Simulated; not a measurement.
# Ge7In3Eu4, r2SCAN: a self-consistent calculation at fixed positions

Program: an electronic-structure code (development build), plane waves with its own PAW datasets. The system is an isolated atom, molecule or cluster in a periodic box.

## Input

Lengths are in Å, energies in eV and positions fractional. Keys for the starting density, mixing and convergence are left out.

```yaml
crystal:
  lattice:
    - [15.350968, 0.0, 0.0]
    - [0.0, 13.075003, 0.0]
    - [0.0, 0.0, 16.844988]
  atoms:
    - { symbol: Ge, position: [0.545567023, 0.598132034, 0.441995154] }
    - { symbol: In, position: [0.527250361, 0.693581733, 0.585828437] }
    - { symbol: Eu, position: [0.671273996, 0.477235091, 0.557635152] }
    - { symbol: Eu, position: [0.573937018, 0.426542154, 0.311949138] }
    - { symbol: In, position: [0.416782282, 0.644326993, 0.345244031] }
    - { symbol: Eu, position: [0.381674871, 0.481398238, 0.507618027] }
    - { symbol: In, position: [0.713035112, 0.63318267, 0.391332201] }
    - { symbol: Ge, position: [0.647930819, 0.636487877, 0.696119298] }
    - { symbol: Ge, position: [0.739011906, 0.54453395, 0.237840472] }
    - { symbol: Ge, position: [0.260988094, 0.613156663, 0.39516359] }
    - { symbol: Ge, position: [0.503030224, 0.353790295, 0.624236785] }
    - { symbol: Ge, position: [0.693053628, 0.306418267, 0.419387222] }
    - { symbol: Eu, position: [0.485430666, 0.527468838, 0.762159528] }
    - { symbol: Ge, position: [0.415337497, 0.321867422, 0.376155181] }
kpoints:
  mp_grid: { grid: [1, 1, 1], shift: [0.0, 0.0, 0.0] }
magnetization:
  spin_polarized: false
scf:
  occupations: { method: fermi_dirac }
hamiltonian:
  pseudopotentials: { kind: paw }
  xc: r2scan
basis:
  ecutwfc: 500
```

## Result

- Free energy: -82031.8823 eV per cell, -5859.4202 eV per atom (its zero depends on the PAW datasets)
- Energy extrapolated to zero smearing: -82031.3639 eV per cell
- Valence electrons: 205
- k-points at the start of the run: 1
- Spin: not polarised

Electrons near each atom are the smooth valence density's integral over a sphere (radii in Å: Ge 1.40, In 1.40, Eu 1.40). The spheres may overlap, only waves up to 11 Å⁻¹ are summed, and the values aren't ionic charges.

| Atom | Electrons |
|---|---|
| Ge 1 | 12.94 |
| In 2 | 11.35 |
| Eu 3 | 14.66 |
| Eu 4 | 14.69 |
| In 5 | 11.45 |
| Eu 6 | 14.67 |
| In 7 | 11.33 |
| Ge 8 | 12.67 |
| Ge 9 | 12.47 |
| Ge 10 | 12.59 |
| Ge 11 | 12.55 |
| Ge 12 | 12.50 |
| Eu 13 | 14.69 |
| Ge 14 | 12.54 |

Long-wave Fourier components of the smooth valence density, as its integral over the cell times exp(-iG·r), in electrons:

| h k l | d, Å | Re | Im |
|---|---|---|---|
| 0 0 1 | 16.845 | -124 | -25.3 |
| 1 0 0 | 15.351 | -131 | 38.7 |
| 0 1 0 | 13.075 | -146 | 17.3 |
| 1 0 1 | 11.346 | 82.3 | -16.9 |
| 1 0 -1 | 11.346 | 77.7 | -12.5 |
| 0 1 1 | 10.329 | 78.2 | 10.7 |
| 0 1 -1 | 10.329 | 88.9 | -21.7 |
| 1 1 0 | 9.954 | 90.5 | -32.0 |
| 1 -1 0 | 9.954 | 93.2 | -23.1 |
| 1 1 1 | 8.569 | -53.1 | 1.19 |
| 1 1 -1 | 8.569 | -62.2 | 16.3 |
| 1 -1 1 | 8.569 | -63.6 | 20.8 |
| 1 -1 -1 | 8.569 | -33.6 | -9.12 |
| 0 0 2 | 8.422 | 1.41 | 36.3 |

This state isn't known to be the ground state.
